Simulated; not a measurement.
# Mg2Pb2O6, PBE: a self-consistent calculation at fixed positions

Program: an electronic-structure code (development build), plane waves with its own PAW datasets. The cell is a known structure type with other elements put in, then strained and with its atoms displaced. It was generated, and needn't be a real material.

## Input

Lengths are in Å, energies in eV and positions fractional. Keys for the starting density, mixing and convergence are left out.

```yaml
crystal:
  lattice:
    - [2.536279, -4.852553, -0.097602]
    - [2.595301, -1.83885, -4.633611]
    - [5.974275, -0.022734, -0.093254]
  atoms:
    - { symbol: Mg, position: [0.653646, 0.623052, 0.083452] }
    - { symbol: Mg, position: [0.361536, 0.354841, 0.924091] }
    - { symbol: Pb, position: [0.850508, 0.854147, 0.422973] }
    - { symbol: Pb, position: [0.141776, 0.136294, 0.579787] }
    - { symbol: O, position: [0.06799, 0.748369, 0.74572] }
    - { symbol: O, position: [0.452352, 0.051934, 0.74879] }
    - { symbol: O, position: [0.748033, 0.453808, 0.746561] }
    - { symbol: O, position: [0.943772, 0.255159, 0.256391] }
    - { symbol: O, position: [0.553953, 0.950156, 0.247793] }
    - { symbol: O, position: [0.242551, 0.553452, 0.256334] }
kpoints:
  mp_grid: { grid: [4, 4, 4], shift: [0.5, 0.0, 0.0] }
magnetization:
  spin_polarized: false
scf:
  occupations: { method: fermi_dirac }
  lower_state_search: "off"
hamiltonian:
  pseudopotentials: { kind: paw }
  xc: pbe
basis:
  ecutwfc: 420
```

## Result

- Free energy: -31065.3093 eV per cell, -3106.5309 eV per atom (its zero depends on the PAW datasets)
- Energy extrapolated to zero smearing: -31065.3091 eV per cell
- Valence electrons: 84
- k-points at the start of the run: 32
- Spin: not polarised

Electrons near each atom are the smooth valence density's integral over a sphere (radii in Å: Mg 1.40, Pb 1.40, O 0.95). The spheres may overlap, only waves up to 11 Å⁻¹ are summed, and the values aren't ionic charges.

| Atom | Electrons |
|---|---|
| Mg 1 | 9.17 |
| Mg 2 | 9.17 |
| Pb 3 | 12.19 |
| Pb 4 | 12.17 |
| O 5 | 5.64 |
| O 6 | 5.63 |
| O 7 | 5.64 |
| O 8 | 5.64 |
| O 9 | 5.66 |
| O 10 | 5.64 |

Long-wave Fourier components of the smooth valence density, as its integral over the cell times exp(-iG·r), in electrons:

| h k l | d, Å | Re | Im |
|---|---|---|---|
| 0 0 1 | 5.025 | -4.68 | -0.18 |
| 1 1 1 | 4.604 | 2.95 | 1.17 |
| 0 1 0 | 4.570 | 1.61 | -0.21 |
| 1 0 0 | 4.478 | 2.23 | 0.59 |
| 1 1 0 | 4.065 | -10.9 | -0.18 |
| 0 1 1 | 4.064 | -10.8 | -0.15 |
| 1 0 1 | 3.969 | -8.90 | -0.29 |
| 1 1 2 | 2.974 | -23.7 | 0.02 |
| 0 1 -1 | 2.957 | -23.0 | -1.70 |
| 1 0 -1 | 2.943 | -23.7 | 0.43 |
| 1 2 1 | 2.810 | 15.2 | 2.38 |
| 2 1 1 | 2.736 | 15.5 | 0.85 |
| 1 -1 0 | 2.722 | 13.9 | -1.62 |
| 0 1 2 | 2.562 | 0.41 | -0.39 |

This state isn't known to be the ground state.
